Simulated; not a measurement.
# PtSnZr, r2SCAN: a self-consistent calculation at fixed positions

Program: an electronic-structure code (development build), plane waves with its own PAW datasets. The cell is a known structure type with other elements put in, at an estimated volume. It was generated, and needn't be a real material.

## Input

Lengths are in Å, energies in eV and positions fractional. Keys for the starting density, mixing and convergence are left out.

```yaml
crystal:
  lattice:
    - [0.0, 3.137564, 3.137564]
    - [3.137564, 0.0, 3.137564]
    - [3.137564, 3.137564, 0.0]
  atoms:
    - { symbol: Pt, position: [0.5, 0.5, 0.5] }
    - { symbol: Sn, position: [0.0, 0.0, 0.0] }
    - { symbol: Zr, position: [0.25, 0.25, 0.25] }
kpoints:
  mp_grid: { grid: [5, 5, 5], shift: [0.0, 0.0, 0.0] }
magnetization:
  spin_polarized: false
scf:
  occupations: { method: fermi_dirac }
  lower_state_search: "off"
hamiltonian:
  pseudopotentials: { kind: paw }
  xc: r2scan
basis:
  ecutwfc: 500
```

## Result

- Free energy: -22771.1625 eV per cell, -7590.3875 eV per atom (its zero depends on the PAW datasets)
- Energy extrapolated to zero smearing: -22771.1440 eV per cell
- Valence electrons: 44
- k-points at the start of the run: 10
- Spin: not polarised

Electrons near each atom are the smooth valence density's integral over a sphere (radii in Å: Pt 1.40, Sn 1.40, Zr 1.40). The spheres may overlap, only waves up to 11 Å⁻¹ are summed, and the values aren't ionic charges.

| Atom | Electrons |
|---|---|
| Pt 1 | 17.12 |
| Sn 2 | 12.55 |
| Zr 3 | 10.38 |

Long-wave Fourier components of the smooth valence density, as its integral over the cell times exp(-iG·r), in electrons:

| h k l | d, Å | Re | Im |
|---|---|---|---|
| 0 0 1 | 3.623 | -3.22 | -7.14 |
| 0 1 0 | 3.623 | -3.22 | -7.14 |
| 1 0 0 | 3.623 | -3.22 | -7.14 |
| 1 1 1 | 3.623 | -3.22 | 7.14 |
| 0 1 1 | 3.138 | 13.6 | 0.00 |
| 1 0 1 | 3.138 | 13.6 | 0.00 |
| 1 1 0 | 3.138 | 13.6 | 0.00 |
| 1 2 1 | 2.219 | 17.3 | 0.00 |
| 2 1 1 | 2.219 | 17.3 | 0.00 |
| 0 1 -1 | 2.219 | 17.3 | 0.00 |
| 1 0 -1 | 2.219 | 17.3 | 0.00 |
| 1 1 2 | 2.219 | 17.3 | 0.00 |
| 1 -1 0 | 2.219 | 17.3 | 0.00 |
| 0 1 2 | 1.892 | -0.91 | 2.74 |

This state isn't known to be the ground state.
